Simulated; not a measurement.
# F6PdZn, a composed functional: a self-consistent calculation at fixed positions

Program: an electronic-structure code (development build), plane waves with its own PAW datasets. The cell is a crystal's, with a point defect. It was generated, and needn't be a real material.

## Input

Lengths are in Å, energies in eV and positions fractional. Keys for the starting density, mixing and convergence are left out.

```yaml
crystal:
  lattice:
    - [2.459064, 4.29155, 0.006602]
    - [-2.434339, 4.277275, -0.039258]
    - [0.034036, -2.873656, 4.477682]
  atoms:
    - { symbol: F, position: [0.275796, 0.618655, 0.793958] }
    - { symbol: F, position: [0.913342, 0.251432, 0.768095] }
    - { symbol: Pd, position: [0.626342, 0.89379, 0.766318] }
    - { symbol: F, position: [0.742692, 0.422369, 0.21246] }
    - { symbol: F, position: [0.069335, 0.776011, 0.217166] }
    - { symbol: F, position: [0.40168, 0.10856, 0.20831] }
    - { symbol: F, position: [0.952333, 0.04361, 0.023657] }
    - { symbol: Zn, position: [0.534583, 0.479582, 0.51683] }
kpoints:
  mp_grid: { grid: [5, 5, 4], shift: [0.5, 0.5, 0.5] }
magnetization:
  spin_polarized: false
scf:
  occupations: { method: fermi_dirac }
  lower_state_search: "off"
hamiltonian:
  pseudopotentials: { kind: paw }
  xc:
    exchange: { pbe: { weight: 1.0, kappa: 0.852, mu: 0.2146 } }
    correlation: lyp
basis:
  ecutwfc: 420
```

## Result

- Free energy: -15123.8534 eV per cell, -1890.4817 eV per atom (its zero depends on the PAW datasets)
- Energy extrapolated to zero smearing: -15123.7191 eV per cell
- Valence electrons: 72
- k-points at the start of the run: 50
- Spin: not polarised

Electrons near each atom are the smooth valence density's integral over a sphere (radii in Å: F 0.96, Pd 1.40, Zn 1.40). The spheres may overlap, only waves up to 11 Å⁻¹ are summed, and the values aren't ionic charges.

| Atom | Electrons |
|---|---|
| F 1 | 6.58 |
| F 2 | 6.63 |
| Pd 3 | 17.51 |
| F 4 | 6.56 |
| F 5 | 6.53 |
| F 6 | 6.61 |
| F 7 | 6.62 |
| Zn 8 | 12.38 |

Long-wave Fourier components of the smooth valence density, as its integral over the cell times exp(-iG·r), in electrons:

| h k l | d, Å | Re | Im |
|---|---|---|---|
| 0 0 1 | 4.466 | 4.50 | 8.46 |
| 1 1 -1 | 4.090 | -3.75 | 7.65 |
| 1 0 0 | 4.074 | -8.79 | 10.7 |
| 0 1 0 | 4.018 | 2.78 | 3.12 |
| 0 1 -1 | 3.615 | 21.0 | -3.29 |
| 1 1 0 | 3.597 | 9.76 | -0.36 |
| 1 0 -1 | 3.574 | 19.8 | 6.23 |
| 1 0 1 | 2.649 | 6.13 | -6.14 |
| 1 1 -2 | 2.649 | 17.1 | 1.73 |
| 0 1 1 | 2.602 | 6.84 | 2.87 |
| 2 1 -1 | 2.473 | -5.44 | -0.42 |
| 1 2 -1 | 2.460 | -8.95 | 8.19 |
| 1 -1 0 | 2.446 | 0.22 | 4.21 |
| 0 1 -2 | 2.286 | -4.33 | -5.14 |

This state isn't known to be the ground state.
